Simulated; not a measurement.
# Bi4Zr2, r2SCAN: a self-consistent calculation at fixed positions

Program: an electronic-structure code (development build), plane waves with its own PAW datasets. The cell is a known structure type with other elements put in, at an estimated volume. It was generated, and needn't be a real material.

## Input

Lengths are in Å, energies in eV and positions fractional. Keys for the starting density, mixing and convergence are left out.

```yaml
crystal:
  lattice:
    - [3.689082, 0.0, 0.0]
    - [1.844541, -6.504122, 0.0]
    - [0.0, 0.0, -5.79688]
  atoms:
    - { symbol: Bi, position: [0.4299, 0.1402, 0.8833] }
    - { symbol: Bi, position: [0.5701, 0.8598, 0.3833] }
    - { symbol: Bi, position: [0.298, 0.404, 0.1997] }
    - { symbol: Bi, position: [0.702, 0.596, 0.6997] }
    - { symbol: Zr, position: [0.09314, 0.81372, 0.0] }
    - { symbol: Zr, position: [0.90686, 0.18628, 0.5] }
kpoints:
  mp_grid: { grid: [5, 3, 3], shift: [0.0, 0.5, 0.0] }
magnetization:
  spin_polarized: false
scf:
  occupations: { method: fermi_dirac }
  lower_state_search: "off"
hamiltonian:
  pseudopotentials: { kind: paw }
  xc: r2scan
basis:
  ecutwfc: 500
```

## Result

- Free energy: -58032.3013 eV per cell, -9672.0502 eV per atom (its zero depends on the PAW datasets)
- Energy extrapolated to zero smearing: -58032.2598 eV per cell
- Valence electrons: 84
- k-points at the start of the run: 16
- Spin: not polarised

Electrons near each atom are the smooth valence density's integral over a sphere (radii in Å: Bi 1.40, Zr 1.40). The spheres may overlap, only waves up to 11 Å⁻¹ are summed, and the values aren't ionic charges.

| Atom | Electrons |
|---|---|
| Bi 1 | 13.33 |
| Bi 2 | 13.33 |
| Bi 3 | 13.24 |
| Bi 4 | 13.24 |
| Zr 5 | 10.19 |
| Zr 6 | 10.19 |

Long-wave Fourier components of the smooth valence density, as its integral over the cell times exp(-iG·r), in electrons:

| h k l | d, Å | Re | Im |
|---|---|---|---|
| 0 1 0 | 6.504 | 3.01 | 0.00 |
| 0 1 1 | 4.327 | -0.47 | -0.79 |
| 0 1 -1 | 4.327 | 0.47 | -0.79 |
| 1 0 0 | 3.549 | -10.7 | 0.00 |
| 1 1 0 | 3.549 | -10.7 | 0.00 |
| 0 2 0 | 3.252 | -6.13 | 0.00 |
| 1 0 1 | 3.027 | -9.92 | -16.4 |
| 1 0 -1 | 3.027 | 9.92 | -16.4 |
| 1 1 1 | 3.027 | 9.92 | 16.4 |
| 1 1 -1 | 3.027 | -9.92 | 16.4 |
| 0 0 2 | 2.898 | 0.57 | 6.21 |
| 0 2 1 | 2.836 | 23.1 | 1.32 |
| 0 2 -1 | 2.836 | -23.1 | 1.32 |
| 1 2 0 | 2.810 | 5.86 | 0.00 |

This state isn't known to be the ground state.
